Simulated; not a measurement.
# Ba4Ir4O12, a composed functional: a self-consistent calculation at fixed positions

Program: an electronic-structure code (development build), plane waves with its own PAW datasets. The cell is strained, with displaced atoms. It was generated, and needn't be a real material.

## Input

Lengths are in Å, energies in eV and positions fractional. Keys for the starting density, mixing and convergence are left out.

```yaml
crystal:
  lattice:
    - [8.179483, 4.097232, -0.006368]
    - [0.005839, 8.182785, -0.005361]
    - [-0.001844, -0.002681, 4.091072]
  atoms:
    - { symbol: Ba, position: [0.266737, 0.111893, 0.441968] }
    - { symbol: Ba, position: [0.256698, 0.636907, 0.460772] }
    - { symbol: Ba, position: [0.752375, 0.36288, 0.545983] }
    - { symbol: Ba, position: [0.752395, 0.858556, 0.458316] }
    - { symbol: Ir, position: [0.007226, 0.001012, 0.073288] }
    - { symbol: Ir, position: [0.991046, 0.489388, 0.949856] }
    - { symbol: Ir, position: [0.481992, 0.261428, 0.962843] }
    - { symbol: Ir, position: [0.50053, 0.728102, 0.973876] }
    - { symbol: O, position: [0.010817, 0.252968, 0.012925] }
    - { symbol: O, position: [0.991768, 0.727661, 0.023417] }
    - { symbol: O, position: [0.499869, 0.965841, 0.959248] }
    - { symbol: O, position: [0.452243, 0.463811, 0.084724] }
    - { symbol: O, position: [0.238767, 0.344766, 0.954646] }
    - { symbol: O, position: [0.231579, 0.848808, 0.016545] }
    - { symbol: O, position: [0.780896, 0.095006, 0.053803] }
    - { symbol: O, position: [0.751933, 0.622759, 0.960341] }
    - { symbol: O, position: [0.015579, 0.974061, 0.535254] }
    - { symbol: O, position: [0.983338, 0.52183, 0.530972] }
    - { symbol: O, position: [0.509135, 0.257345, 0.426843] }
    - { symbol: O, position: [0.537526, 0.759519, 0.471448] }
kpoints:
  mp_grid: { grid: [3, 3, 5], shift: [0.5, 0.0, 0.0] }
magnetization:
  spin_polarized: false
scf:
  occupations: { method: fermi_dirac, width: 0.0898 }
  lower_state_search: "off"
hamiltonian:
  pseudopotentials: { kind: paw }
  xc: { exchange: r2scan, correlation: pbe }
basis:
  ecutwfc: 500
```

## Result

- Free energy: -78461.8263 eV per cell, -3923.0913 eV per atom (its zero depends on the PAW datasets)
- Energy extrapolated to zero smearing: -78461.6256 eV per cell
- Valence electrons: 180
- k-points at the start of the run: 23
- Spin: not polarised

Electrons near each atom are the smooth valence density's integral over a sphere (radii in Å: Ba 1.40, Ir 1.40, O 0.95). The spheres may overlap, only waves up to 11 Å⁻¹ are summed, and the values aren't ionic charges.

| Atom | Electrons |
|---|---|
| Ba 1 | 7.41 |
| Ba 2 | 7.51 |
| Ba 3 | 7.39 |
| Ba 4 | 7.46 |
| Ir 5 | 16.54 |
| Ir 6 | 16.93 |
| Ir 7 | 16.88 |
| Ir 8 | 16.00 |
| O 9 | 5.78 |
| O 10 | 5.69 |
| O 11 | 5.71 |
| O 12 | 6.06 |
| O 13 | 5.74 |
| O 14 | 5.79 |
| O 15 | 5.74 |
| O 16 | 5.76 |
| O 17 | 5.75 |
| O 18 | 5.87 |
| O 19 | 5.76 |
| O 20 | 5.70 |

Long-wave Fourier components of the smooth valence density, as its integral over the cell times exp(-iG·r), in electrons:

| h k l | d, Å | Re | Im |
|---|---|---|---|
| 1 0 0 | 8.177 | 1.59 | -1.60 |
| 1 1 0 | 7.322 | -1.49 | -0.76 |
| 0 1 0 | 7.314 | -2.38 | 2.33 |
| 2 1 0 | 4.540 | 2.96 | -7.30 |
| 1 -1 0 | 4.534 | 5.98 | -1.59 |
| 1 2 0 | 4.091 | 48.5 | -0.09 |
| 0 0 1 | 4.091 | 46.2 | -3.00 |
| 2 0 0 | 4.088 | 46.9 | 4.88 |
| 2 2 0 | 3.661 | 6.12 | 8.56 |
| 1 0 -1 | 3.660 | 3.78 | -3.31 |
| 1 0 1 | 3.657 | -0.53 | -5.28 |
| 0 2 0 | 3.657 | -3.96 | 3.77 |
| 1 1 -1 | 3.574 | -5.77 | 11.8 |
| 0 1 -1 | 3.572 | -3.19 | 7.97 |

This state isn't known to be the ground state.
